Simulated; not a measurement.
# OCH3, B3LYP: a self-consistent calculation at fixed positions

Program: an electronic-structure code (development build), plane waves with its own PAW datasets. The system is an isolated atom, molecule or cluster in a periodic box.

## Input

Lengths are in Å, energies in eV and positions fractional. Keys for the starting density, mixing and convergence are left out.

```yaml
crystal:
  lattice:
    - [10.397077, 0.0, 0.0]
    - [0.0, 10.122059, 0.0]
    - [0.0, 0.0, 12.039083]
  atoms:
    - { symbol: O, position: [0.553188661, 0.555398973, 0.446344782] }
    - { symbol: C, position: [0.468124507, 0.530096158, 0.537074771], spin: 1.0 }
    - { symbol: H, position: [0.504007269, 0.55611458, 0.384231678] }
    - { symbol: H, position: [0.446811339, 0.432039591, 0.54226574] }
    - { symbol: H, position: [0.508529719, 0.567960409, 0.615768322] }
kpoints:
  mp_grid: { grid: [1, 1, 1], shift: [0, 0, 0] }
magnetization:
  spin_polarized: true
scf:
  occupations: { method: fermi_dirac }
hamiltonian:
  pseudopotentials: { kind: paw }
  xc: b3lyp
basis:
  ecutwfc: 420
```

## Result

- Free energy: -867.3556 eV per cell, -173.4711 eV per atom (its zero depends on the PAW datasets)
- Valence electrons: 13
- k-points at the start of the run: 1
- Spin: collinear
- Total spin moment of the cell: about 1.0 μB

Electrons near each atom are the smooth valence density's integral over a sphere (radii in Å: O 0.95, C 1.06, H 0.66). The spheres may overlap, only waves up to 11 Å⁻¹ are summed, and the values aren't ionic charges. The spin moments are the program's own, from other spheres that don't overlap.

| Atom | Electrons | Spin moment, μB |
|---|---|---|
| O 1 | 6.00 | 0.04 |
| C 2 | 4.41 | 0.15 |
| H 3 | 1.23 | 0.01 |
| H 4 | 0.98 | 0.01 |
| H 5 | 0.86 | 0.00 |

Long-wave Fourier components of the smooth valence density, as its integral over the cell times exp(-iG·r), in electrons:

| h k l | d, Å | Re | Im |
|---|---|---|---|
| 0 0 1 | 12.039 | -11.8 | -0.78 |
| 1 0 0 | 10.397 | -12.0 | 1.02 |
| 0 1 0 | 10.122 | -11.8 | 3.08 |
| 1 0 1 | 7.869 | 11.8 | -0.22 |
| 1 0 -1 | 7.869 | 9.93 | -1.59 |
| 0 1 1 | 7.748 | 11.2 | -2.03 |
| 0 1 -1 | 7.748 | 10.2 | -3.44 |
| 1 1 0 | 7.253 | 10.3 | -3.77 |
| 1 -1 0 | 7.253 | 11.6 | 1.94 |
| 1 1 1 | 6.212 | -10.6 | 2.94 |
| 1 1 -1 | 6.212 | -7.97 | 3.74 |
| 1 -1 1 | 6.212 | -10.9 | -2.57 |
| 1 -1 -1 | 6.212 | -10.1 | -0.87 |
| 0 0 2 | 6.019 | 8.59 | 1.45 |

This state isn't known to be the ground state.
